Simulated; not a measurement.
# Au2Si2, PBE with spin-orbit coupling: a self-consistent calculation at fixed positions

Program: an electronic-structure code (development build), plane waves with its own PAW datasets. The cell is a known structure type with other elements put in, then strained and with its atoms displaced. It was generated, and needn't be a real material.

## Input

Lengths are in Å, energies in eV and positions fractional. Keys for the starting density, mixing and convergence are left out.

```yaml
crystal:
  lattice:
    - [3.953814, 0.008046, -0.009685]
    - [-1.969939, 3.420638, 0.010258]
    - [-0.012373, 0.007989, 5.029646]
  atoms:
    - { symbol: Au, position: [0.019858, 0.010046, 0.995952] }
    - { symbol: Au, position: [0.001258, 0.992728, 0.487762] }
    - { symbol: Si, position: [0.330924, 0.639047, 0.257022] }
    - { symbol: Si, position: [0.678758, 0.332575, 0.762689] }
kpoints:
  mp_grid: { grid: [5, 5, 4], shift: [0.0, 0.5, 0.5] }
magnetization:
  noncollinear: true
  spin_orbit: true
scf:
  occupations: { method: fermi_dirac, width: 0.0239 }
hamiltonian:
  pseudopotentials: { kind: paw_fr }
  xc: pbe
basis:
  ecutwfc: 420
```

## Result

- Free energy: -27644.2501 eV per cell, -6911.0625 eV per atom (its zero depends on the PAW datasets)
- Energy extrapolated to zero smearing: -27644.2495 eV per cell
- Valence electrons: 46
- k-points at the start of the run: 50
- Spin: spinor wavefunctions, with every site's spin moment under 0.01 μB

Electrons near each atom are the smooth valence density's integral over a sphere (radii in Å: Au 1.40, Si 1.40). The spheres may overlap, only waves up to 11 Å⁻¹ are summed, and the values aren't ionic charges.

| Atom | Electrons |
|---|---|
| Au 1 | 18.29 |
| Au 2 | 18.26 |
| Si 3 | 3.39 |
| Si 4 | 3.33 |

Long-wave Fourier components of the smooth valence density, as its integral over the cell times exp(-iG·r), in electrons:

| h k l | d, Å | Re | Im |
|---|---|---|---|
| 0 0 1 | 5.030 | 0.13 | -0.82 |
| 1 0 0 | 3.430 | 24.5 | -1.68 |
| 0 1 0 | 3.425 | 24.2 | -0.38 |
| 1 -1 0 | 3.418 | 24.5 | -1.32 |
| 1 0 -1 | 2.837 | 1.40 | -0.67 |
| 0 1 1 | 2.835 | 1.43 | -1.75 |
| 1 -1 -1 | 2.835 | -1.45 | 0.56 |
| 1 0 1 | 2.830 | -1.52 | -1.72 |
| 0 1 -1 | 2.826 | -1.40 | -0.85 |
| 1 -1 1 | 2.819 | 1.41 | -0.92 |
| 0 0 2 | 2.515 | 18.4 | 2.16 |
| 1 -1 -2 | 2.031 | 14.2 | -2.28 |
| 1 0 -2 | 2.031 | 14.2 | -2.40 |
| 0 1 2 | 2.030 | 14.2 | 1.32 |

This state isn't known to be the ground state.
